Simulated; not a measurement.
# Se2Lu2F2, a composed functional: a self-consistent calculation at fixed positions

Program: an electronic-structure code (development build), plane waves with its own PAW datasets. The cell is a known structure type with other elements put in, at an estimated volume, with no exact symmetry. It was generated, and needn't be a real material.

## Input

Lengths are in Å, energies in eV and positions fractional. Keys for the starting density, mixing and convergence are left out.

```yaml
crystal:
  lattice:
    - [4.09639609, -0.01714195, 0.03542018]
    - [-2.06304275, 3.62596305, 0.05374374]
    - [-1.97998433, 1.38478989, 8.21612124]
  atoms:
    - { symbol: Se, position: [0.419334, 0.629232, 0.161967] }
    - { symbol: Se, position: [0.568211, 0.406175, 0.803749] }
    - { symbol: Lu, position: [0.458906, 0.418377, 0.505497] }
    - { symbol: F, position: [0.161958, 0.929963, 0.441997] }
    - { symbol: F, position: [0.861366, 0.135181, 0.514424] }
    - { symbol: Lu, position: [0.969481, 0.927351, 0.030876] }
kpoints:
  mp_grid: { grid: [5, 5, 3], shift: [0.0, 0.0, 0.5] }
magnetization:
  spin_polarized: false
scf:
  occupations: { method: fermi_dirac }
  lower_state_search: "off"
hamiltonian:
  pseudopotentials: { kind: paw }
  xc: { exchange: b88, correlation: lyp }
basis:
  ecutwfc: 420
```

## Result

- Free energy: -42102.6381 eV per cell, -7017.1063 eV per atom (its zero depends on the PAW datasets)
- Energy extrapolated to zero smearing: -42102.6381 eV per cell
- Valence electrons: 96
- k-points at the start of the run: 38
- Spin: not polarised

Electrons near each atom are the smooth valence density's integral over a sphere (radii in Å: Se 1.40, Lu 1.40, F 0.96). The spheres may overlap, only waves up to 11 Å⁻¹ are summed, and the values aren't ionic charges.

| Atom | Electrons |
|---|---|
| Se 1 | 15.45 |
| Se 2 | 15.21 |
| Lu 3 | 23.12 |
| F 4 | 6.79 |
| F 5 | 6.75 |
| Lu 6 | 22.98 |

Long-wave Fourier components of the smooth valence density, as its integral over the cell times exp(-iG·r), in electrons:

| h k l | d, Å | Re | Im |
|---|---|---|---|
| 0 0 1 | 8.204 | -0.58 | -4.02 |
| 0 0 2 | 4.102 | 32.9 | -9.31 |
| 0 1 0 | 3.556 | -8.61 | -0.80 |
| 1 -1 -1 | 3.542 | -12.7 | 2.06 |
| 1 0 0 | 3.532 | -14.4 | -2.54 |
| 0 1 1 | 3.507 | 33.0 | 13.9 |
| 1 -1 0 | 3.431 | 44.6 | -8.06 |
| 1 0 -1 | 3.380 | 30.5 | 13.0 |
| 1 0 1 | 3.123 | 8.56 | 0.73 |
| 1 -1 -2 | 3.099 | 7.94 | 1.07 |
| 0 1 -1 | 3.063 | -0.74 | 27.5 |
| 0 1 2 | 2.972 | 28.0 | -3.55 |
| 1 -1 1 | 2.888 | 17.5 | 2.23 |
| 1 0 -2 | 2.832 | 18.7 | -0.31 |

This state isn't known to be the ground state.
